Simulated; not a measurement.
# Zr4O4S4, PBE: a self-consistent calculation at fixed positions

Program: an electronic-structure code (development build), plane waves with its own PAW datasets. The cell is strained, with displaced atoms. It was generated, and needn't be a real material.

## Input

Lengths are in Å, energies in eV and positions fractional. Keys for the starting density, mixing and convergence are left out.

```yaml
crystal:
  lattice:
    - [5.691611, 0.032586, -0.029813]
    - [0.032586, 5.767744, -0.08465]
    - [-0.029813, -0.08465, 5.911254]
  atoms:
    - { symbol: Zr, position: [0.280412, 0.317297, 0.304378] }
    - { symbol: Zr, position: [0.125351, 0.697158, 0.815661] }
    - { symbol: Zr, position: [0.807275, 0.190566, 0.662441] }
    - { symbol: Zr, position: [0.690897, 0.769048, 0.20765] }
    - { symbol: O, position: [0.93431, 0.938106, 0.952011] }
    - { symbol: O, position: [0.557117, 0.06427, 0.461383] }
    - { symbol: O, position: [0.420914, 0.569237, 0.083981] }
    - { symbol: O, position: [0.059792, 0.415836, 0.592542] }
    - { symbol: S, position: [0.557765, 0.570069, 0.594665] }
    - { symbol: S, position: [0.913376, 0.450708, 0.073259] }
    - { symbol: S, position: [0.121517, 0.952704, 0.430969] }
    - { symbol: S, position: [0.418449, 0.061554, 0.963598] }
kpoints:
  mp_grid: { grid: [3, 3, 3], shift: [0.0, 0.0, 0.0] }
magnetization:
  spin_polarized: false
scf:
  occupations: { method: fermi_dirac, width: 0.0268 }
  lower_state_search: "off"
hamiltonian:
  pseudopotentials: { kind: paw }
  xc: pbe
basis:
  ecutwfc: 420
```

## Result

- Free energy: -22630.1944 eV per cell, -1885.8495 eV per atom (its zero depends on the PAW datasets)
- Energy extrapolated to zero smearing: -22630.1944 eV per cell
- Valence electrons: 96
- k-points at the start of the run: 14
- Spin: not polarised

Electrons near each atom are the smooth valence density's integral over a sphere (radii in Å: Zr 1.40, O 0.95, S 1.32). The spheres may overlap, only waves up to 11 Å⁻¹ are summed, and the values aren't ionic charges.

| Atom | Electrons |
|---|---|
| Zr 1 | 10.04 |
| Zr 2 | 10.26 |
| Zr 3 | 10.22 |
| Zr 4 | 10.05 |
| O 5 | 5.72 |
| O 6 | 5.69 |
| O 7 | 5.69 |
| O 8 | 5.78 |
| S 9 | 5.41 |
| S 10 | 5.65 |
| S 11 | 5.49 |
| S 12 | 5.38 |

Long-wave Fourier components of the smooth valence density, as the integral over the cell of the density times exp(-iG·r), in electrons:

| h k l | d, Å | Re | Im |
|---|---|---|---|
| 0 0 1 | 5.909 | -1.10 | -1.11 |
| 0 1 0 | 5.766 | -1.77 | 0.52 |
| 1 0 0 | 5.691 | 3.69 | -0.38 |
| 0 1 -1 | 4.188 | -2.91 | 12.9 |
| 1 0 -1 | 4.120 | 4.22 | -14.1 |
| 1 0 1 | 4.079 | -0.38 | 12.7 |
| 1 1 0 | 4.073 | -3.00 | 8.37 |
| 0 1 1 | 4.068 | -0.74 | 15.4 |
| 1 -1 0 | 4.028 | 1.11 | 8.12 |
| 1 1 -1 | 3.398 | 6.46 | -14.4 |
| 1 -1 1 | 3.349 | 6.96 | -23.1 |
| 1 1 1 | 3.311 | -0.26 | 18.5 |
| 1 -1 -1 | 3.308 | 3.04 | 15.9 |
| 0 0 2 | 2.955 | 2.43 | -5.06 |

This state isn't known to be the ground state.
